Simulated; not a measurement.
# NaRhRb2F6, PBEsol: a self-consistent calculation at fixed positions

Program: an electronic-structure code (development build), plane waves with its own PAW datasets. The cell is strained, with displaced atoms. It was generated, and needn't be a real material.

## Input

Lengths are in Å, energies in eV and positions fractional. Keys for the starting density, mixing and convergence are left out.

```yaml
crystal:
  lattice:
    - [-0.115449, 4.20299, 4.163088]
    - [4.257741, -0.062021, 4.109659]
    - [4.363102, 4.254922, -0.167381]
  atoms:
    - { symbol: Na, position: [0.507536, 0.47538, 0.47292] }
    - { symbol: Rh, position: [0.031279, 0.003134, 0.972] }
    - { symbol: Rb, position: [0.268473, 0.253463, 0.267032] }
    - { symbol: Rb, position: [0.75385, 0.736505, 0.713466] }
    - { symbol: F, position: [0.775943, 0.197987, 0.228358] }
    - { symbol: F, position: [0.265209, 0.725173, 0.195905] }
    - { symbol: F, position: [0.27576, 0.782466, 0.719722] }
    - { symbol: F, position: [0.764584, 0.242033, 0.769665] }
    - { symbol: F, position: [0.225937, 0.255379, 0.742098] }
    - { symbol: F, position: [0.794332, 0.718101, 0.254142] }
kpoints:
  mp_grid: { grid: [4, 4, 4], shift: [0.5, 0.5, 0.5] }
magnetization:
  spin_polarized: false
scf:
  occupations: { method: fermi_dirac }
  lower_state_search: "off"
hamiltonian:
  pseudopotentials: { kind: paw }
  xc: pbesol
basis:
  ecutwfc: 420
```

## Result

- Free energy: -19057.4532 eV per cell, -1905.7453 eV per atom (its zero depends on the PAW datasets)
- Energy extrapolated to zero smearing: -19057.4529 eV per cell
- Valence electrons: 86
- k-points at the start of the run: 32
- Spin: not polarised

Electrons near each atom are the smooth valence density's integral over a sphere (radii in Å: Na 1.40, Rh 1.40, Rb 1.40, F 0.96). The spheres may overlap, only waves up to 11 Å⁻¹ are summed, and the values aren't ionic charges.

| Atom | Electrons |
|---|---|
| Na 1 | 8.47 |
| Rh 2 | 16.52 |
| Rb 3 | 7.49 |
| Rb 4 | 7.48 |
| F 5 | 6.69 |
| F 6 | 6.71 |
| F 7 | 6.66 |
| F 8 | 6.68 |
| F 9 | 6.73 |
| F 10 | 6.65 |

Long-wave Fourier components of the smooth valence density, as its integral over the cell times exp(-iG·r), in electrons:

| h k l | d, Å | Re | Im |
|---|---|---|---|
| 0 0 1 | 5.069 | 6.03 | 1.20 |
| 1 0 0 | 4.985 | 8.03 | -2.42 |
| 0 1 0 | 4.906 | 6.67 | -1.39 |
| 1 1 1 | 4.810 | 18.0 | -1.82 |
| 0 1 1 | 4.364 | 20.9 | 4.38 |
| 1 0 1 | 4.259 | 21.4 | -0.05 |
| 1 1 0 | 4.215 | 20.5 | -2.90 |
| 1 0 -1 | 3.113 | 14.3 | -4.32 |
| 1 -1 0 | 3.053 | 14.6 | -1.09 |
| 1 1 2 | 3.043 | 15.2 | 0.87 |
| 0 1 -1 | 3.037 | 14.3 | -4.24 |
| 1 2 1 | 2.957 | 13.9 | 2.39 |
| 2 1 1 | 2.956 | 14.1 | -2.29 |
| 0 1 2 | 2.660 | 9.23 | 1.30 |

This state isn't known to be the ground state.
